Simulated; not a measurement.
# CdSi2Cl2, a composed functional: a self-consistent calculation at fixed positions

Program: an electronic-structure code (development build), plane waves with its own PAW datasets. The cell is disordered. It was generated, and needn't be a real material.

## Input

Lengths are in Å, energies in eV and positions fractional. Keys for the starting density, mixing and convergence are left out.

```yaml
crystal:
  lattice:
    - [6.742553, -0.277995, -0.015279]
    - [1.074336, 5.629604, -0.744171]
    - [-0.305118, -0.57275, 4.508941]
  atoms:
    - { symbol: Cd, position: [0.197639, 0.717144, 0.806825] }
    - { symbol: Si, position: [0.9273, 0.233064, 0.547271] }
    - { symbol: Si, position: [0.690724, 0.994953, 0.930328] }
    - { symbol: Cl, position: [0.378564, 0.101586, 0.434359] }
    - { symbol: Cl, position: [0.680195, 0.554031, 0.176055] }
kpoints:
  mp_grid: { grid: [3, 3, 4], shift: [0.5, 0.0, 0.5] }
magnetization:
  spin_polarized: false
scf:
  occupations: { method: methfessel_paxton, width: 0.0145 }
  lower_state_search: "off"
hamiltonian:
  pseudopotentials: { kind: paw }
  xc: { exchange: pbe, correlation: lda }
basis:
  ecutwfc: 420
```

## Result

- Free energy: -11803.2669 eV per cell, -2360.6534 eV per atom (its zero depends on the PAW datasets)
- Energy extrapolated to zero smearing: -11803.2669 eV per cell
- Valence electrons: 42
- k-points at the start of the run: 18
- Spin: not polarised

Electrons near each atom are the smooth valence density's integral over a sphere (radii in Å: Cd 1.40, Si 1.40, Cl 1.28). The spheres may overlap, only waves up to 11 Å⁻¹ are summed, and the values aren't ionic charges.

| Atom | Electrons |
|---|---|
| Cd 1 | 18.50 |
| Si 2 | 2.54 |
| Si 3 | 2.50 |
| Cl 4 | 6.11 |
| Cl 5 | 6.10 |

Long-wave Fourier components of the smooth valence density, as its integral over the cell times exp(-iG·r), in electrons:

| h k l | d, Å | Re | Im |
|---|---|---|---|
| 1 0 0 | 6.674 | 0.41 | -11.8 |
| 0 1 0 | 5.527 | -1.52 | 13.0 |
| 1 1 0 | 4.568 | 9.76 | 2.72 |
| 0 0 1 | 4.394 | 3.14 | 9.99 |
| 1 -1 0 | 4.001 | -14.1 | -6.74 |
| 0 1 -1 | 3.971 | 8.28 | 10.1 |
| 1 0 -1 | 3.716 | -13.0 | -7.55 |
| 1 0 1 | 3.626 | 17.0 | 8.00 |
| 1 1 -1 | 3.609 | 19.0 | -9.83 |
| 2 0 0 | 3.337 | -13.8 | -7.55 |
| 1 -1 1 | 3.245 | -6.20 | -14.1 |
| 0 1 1 | 3.077 | -16.5 | 7.92 |
| 2 1 0 | 3.043 | 15.8 | -5.20 |
| 1 1 1 | 2.855 | -3.04 | 13.9 |

This state isn't known to be the ground state.
